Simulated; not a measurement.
# Co2Br4, r2SCAN with spin-orbit coupling: a self-consistent calculation at fixed positions

Program: an electronic-structure code (development build), plane waves with its own PAW datasets. The cell is strained, with displaced atoms. It was generated, and needn't be a real material.

## Input

Lengths are in Å, energies in eV and positions fractional. Keys for the starting density, mixing and convergence are left out.

```yaml
crystal:
  lattice:
    - [5.365357, 3.200494, 0.040872]
    - [-1.706356, 3.058299, 0.091912]
    - [-0.042441, 0.151996, 6.270882]
  atoms:
    - { symbol: Co, position: [0.987061, 0.063451, 0.01347] }
    - { symbol: Co, position: [0.502798, 0.56485, 0.010326] }
    - { symbol: Br, position: [0.179807, 0.467049, 0.240287] }
    - { symbol: Br, position: [0.658672, 0.0685, 0.228274] }
    - { symbol: Br, position: [0.333003, 0.160945, 0.748193] }
    - { symbol: Br, position: [0.829818, 0.527067, 0.741652] }
kpoints:
  mp_grid: { grid: [3, 5, 3], shift: [0.0, 0.0, 0.0] }
magnetization:
  noncollinear: true
  spin_orbit: true
scf:
  occupations: { method: gaussian, width: 0.0179 }
hamiltonian:
  pseudopotentials: { kind: paw_fr }
  xc: r2scan
basis:
  ecutwfc: 500
```

## Result

- Free energy: -21418.5364 eV per cell, -3569.7561 eV per atom (its zero depends on the PAW datasets)
- Energy extrapolated to zero smearing: -21418.5354 eV per cell
- Valence electrons: 62
- k-points at the start of the run: 23
- Spin: spinor wavefunctions, with every site's spin moment under 0.01 μB

Electrons near each atom are the smooth valence density's integral over a sphere (radii in Å: Co 1.39, Br 1.40). The spheres may overlap, only waves up to 11 Å⁻¹ are summed, and the values aren't ionic charges.

| Atom | Electrons |
|---|---|
| Co 1 | 16.29 |
| Co 2 | 16.41 |
| Br 3 | 6.13 |
| Br 4 | 6.20 |
| Br 5 | 6.08 |
| Br 6 | 6.09 |

Long-wave Fourier components of the smooth valence density, as the integral over the cell of the density times exp(-iG·r), in electrons:

| h k l | d, Å | Re | Im |
|---|---|---|---|
| 0 0 1 | 6.264 | 31.9 | -2.20 |
| 1 0 0 | 6.245 | -0.79 | 1.21 |
| 1 0 1 | 4.449 | -0.65 | 1.67 |
| 1 0 -1 | 4.397 | -0.11 | 1.41 |
| 0 1 0 | 3.497 | -1.87 | -4.63 |
| 0 0 2 | 3.132 | 13.2 | -5.48 |
| 2 0 0 | 3.122 | 19.0 | 1.69 |
| 0 1 1 | 3.121 | 0.41 | -1.55 |
| 1 1 0 | 3.089 | 16.6 | -6.31 |
| 1 -1 0 | 3.015 | 20.1 | 9.68 |
| 0 1 -1 | 2.990 | 0.20 | 1.12 |
| 1 1 1 | 2.828 | 28.4 | -12.2 |
| 1 0 2 | 2.813 | 0.85 | 1.11 |
| 2 0 1 | 2.808 | 15.5 | -0.83 |

This state isn't known to be the ground state.
